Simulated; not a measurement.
# PbTiO3, BLYP: a self-consistent calculation at fixed positions

Program: an electronic-structure code (development build), plane waves with its own PAW datasets. The cell matches entry 9011191 of the Crystallography Open Database, at 0.993 times its volume per atom.

## Input

Lengths are in Å, energies in eV and positions fractional. Keys for the starting density, mixing and convergence are left out.

```yaml
crystal:
  lattice:
    - [3.88922199, 0.0, 0.0]
    - [0.0, 3.88922199, 0.0]
    - [0.0, 0.0, 4.15654989]
  atoms:
    - { symbol: Pb, position: [0.0, 0.0, 0.0] }
    - { symbol: Ti, position: [0.5, 0.5, 0.541] }
    - { symbol: O, position: [0.5, 0.5, 0.1148] }
    - { symbol: O, position: [0.5, 0.0, 0.6208] }
    - { symbol: O, position: [0.0, 0.5, 0.6208] }
kpoints:
  mp_grid: { grid: [5, 5, 4], shift: [0.0, 0.0, 0.0] }
magnetization:
  spin_polarized: false
scf:
  occupations: { method: fermi_dirac, width: 0.0109 }
  lower_state_search: "off"
hamiltonian:
  pseudopotentials: { kind: paw }
  xc: blyp
basis:
  ecutwfc: 420
```

## Result

- Free energy: -16153.0244 eV per cell, -3230.6049 eV per atom (its zero depends on the PAW datasets)
- Energy extrapolated to zero smearing: -16153.0244 eV per cell
- Valence electrons: 44
- k-points at the start of the run: 18
- Spin: not polarised

Electrons near each atom are the smooth valence density's integral over a sphere (radii in Å: Pb 1.40, Ti 1.40, O 0.95). The spheres may overlap, only waves up to 11 Å⁻¹ are summed, and the values aren't ionic charges.

| Atom | Electrons |
|---|---|
| Pb 1 | 11.86 |
| Ti 2 | 12.05 |
| O 3 | 5.72 |
| O 4 | 5.74 |
| O 5 | 5.74 |

Long-wave Fourier components of the smooth valence density, as its integral over the cell times exp(-iG·r), in electrons:

| h k l | d, Å | Re | Im |
|---|---|---|---|
| 0 0 1 | 4.157 | -2.53 | 5.93 |
| 0 1 0 | 3.889 | -4.36 | 0.00 |
| 1 0 0 | 3.889 | -4.36 | 0.00 |
| 0 1 1 | 2.840 | 10.4 | 1.11 |
| 0 1 -1 | 2.840 | 10.4 | -1.11 |
| 1 0 1 | 2.840 | 10.4 | 1.11 |
| 1 0 -1 | 2.840 | 10.4 | -1.11 |
| 1 1 0 | 2.750 | 9.20 | 0.00 |
| 1 -1 0 | 2.750 | 9.20 | 0.00 |
| 1 1 1 | 2.293 | 7.87 | -5.99 |
| 1 1 -1 | 2.293 | 7.87 | 5.99 |
| 1 -1 1 | 2.293 | 7.87 | -5.99 |
| 1 -1 -1 | 2.293 | 7.87 | 5.99 |
| 0 0 2 | 2.078 | 9.66 | -12.1 |

This state isn't known to be the ground state.
